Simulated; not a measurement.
# SU, PBE: a self-consistent calculation at fixed positions

Program: an electronic-structure code (development build), plane waves with its own PAW datasets. The cell is a known structure type with other elements put in, at an estimated volume. It was generated, and needn't be a real material.

## Input

Lengths are in Å, energies in eV and positions fractional. Keys for the starting density, mixing and convergence are left out.

```yaml
crystal:
  lattice:
    - [0.0, 2.748126, 2.748126]
    - [2.748126, 0.0, 2.748126]
    - [2.748126, 2.748126, 0.0]
  atoms:
    - { symbol: S, position: [0.5, 0.5, 0.5] }
    - { symbol: U, position: [0.0, 0.0, 0.0] }
kpoints:
  mp_grid: { grid: [6, 6, 6], shift: [0.0, 0.0, 0.0] }
magnetization:
  spin_polarized: false
scf:
  occupations: { method: fermi_dirac }
  lower_state_search: "off"
hamiltonian:
  pseudopotentials: { kind: paw }
  xc: pbe
basis:
  ecutwfc: 420
```

## Result

- Free energy: -14995.2327 eV per cell, -7497.6164 eV per atom (its zero depends on the PAW datasets)
- Energy extrapolated to zero smearing: -14995.1069 eV per cell
- Valence electrons: 20
- k-points at the start of the run: 16
- Spin: not polarised

Electrons near each atom are the smooth valence density's integral over a sphere (radii in Å: S 1.32, U 1.40). The spheres may overlap, only waves up to 11 Å⁻¹ are summed, and the values aren't ionic charges.

| Atom | Electrons |
|---|---|
| S 1 | 5.66 |
| U 2 | 10.97 |

Long-wave Fourier components of the smooth valence density, as the integral over the cell of the density times exp(-iG·r), in electrons:

| h k l | d, Å | Re | Im |
|---|---|---|---|
| 1 1 1 | 3.173 | 3.10 | 0.00 |
| 0 0 1 | 3.173 | 3.10 | 0.00 |
| 0 1 0 | 3.173 | 3.10 | 0.00 |
| 1 0 0 | 3.173 | 3.10 | 0.00 |
| 0 1 1 | 2.748 | 6.84 | 0.00 |
| 1 0 1 | 2.748 | 6.84 | 0.00 |
| 1 1 0 | 2.748 | 6.84 | 0.00 |
| 0 1 -1 | 1.943 | 2.54 | 0.00 |
| 1 0 -1 | 1.943 | 2.54 | 0.00 |
| 1 1 2 | 1.943 | 2.54 | 0.00 |
| 1 2 1 | 1.943 | 2.54 | 0.00 |
| 1 -1 0 | 1.943 | 2.54 | 0.00 |
| 2 1 1 | 1.943 | 2.54 | 0.00 |
| 2 2 1 | 1.657 | 0.65 | 0.00 |

This state isn't known to be the ground state.
